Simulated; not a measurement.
# Yb2, HSE06: a self-consistent calculation at fixed positions

Program: an electronic-structure code (development build), plane waves with its own PAW datasets. The cell is a known structure type with other elements put in, then strained and with its atoms displaced. It was generated, and needn't be a real material.

## Input

Lengths are in Å, energies in eV and positions fractional. Keys for the starting density, mixing and convergence are left out.

```yaml
crystal:
  lattice:
    - [1.704792, 2.961149, 0.020673]
    - [-1.718529, 2.96908, 0.034249]
    - [-0.021531, 0.05029, 5.455392]
  atoms:
    - { symbol: Yb, position: [0.3276, 0.356038, 0.239317], spin: 1.0 }
    - { symbol: Yb, position: [0.660024, 0.649063, 0.73811], spin: 1.0 }
kpoints:
  mp_grid: { grid: [4, 4, 2], shift: [0, 0, 0] }
magnetization:
  spin_polarized: true
scf:
  occupations: { method: methfessel_paxton, width: 0.0572 }
hamiltonian:
  pseudopotentials: { kind: paw }
  xc: hse06
basis:
  ecutwfc: 420
```

## Result

The hybrid ran on the mesh above. Its free energy and density were then corrected to a 6×6×4 mesh, by adding the change that a PBE run showed between the two meshes.

- Free energy: -27586.7974 eV per cell, -13793.3987 eV per atom (its zero depends on the PAW datasets)
- Valence electrons: 48
- k-points at the start of the run: 20
- Spin: collinear
- Total spin moment of the cell: about 0.2 μB

Electrons near each atom are the smooth valence density's integral over a sphere (radii in Å: Yb 1.40). The spheres may overlap, only waves up to 11 Å⁻¹ are summed, and the values aren't ionic charges. The spin moments are the program's own, from other spheres that don't overlap.

| Atom | Electrons | Spin moment, μB |
|---|---|---|
| Yb 1 | 22.22 | 0.04 |
| Yb 2 | 22.22 | 0.04 |

Long-wave Fourier components of the smooth valence density, as its integral over the cell times exp(-iG·r), in electrons:

| h k l | d, Å | Re | Im |
|---|---|---|---|
| 0 0 1 | 5.455 | -0.16 | -0.01 |
| 0 1 0 | 2.970 | -19.8 | 0.32 |
| 1 1 0 | 2.965 | -12.5 | -0.29 |
| 1 0 0 | 2.959 | -16.3 | -0.64 |
| 0 0 2 | 2.727 | -30.8 | -4.39 |
| 0 1 1 | 2.627 | -24.1 | -1.32 |
| 1 1 1 | 2.625 | 27.9 | 2.63 |
| 1 0 1 | 2.603 | -25.9 | -2.85 |
| 1 0 -1 | 2.598 | 26.1 | -0.84 |
| 0 1 -1 | 2.591 | 23.9 | -2.09 |
| 1 1 -1 | 2.585 | -27.7 | 1.33 |
| 1 1 2 | 2.026 | 9.08 | 1.51 |
| 0 1 2 | 2.025 | 14.8 | 1.88 |
| 1 0 2 | 2.008 | 12.1 | 2.22 |

This state isn't known to be the ground state.
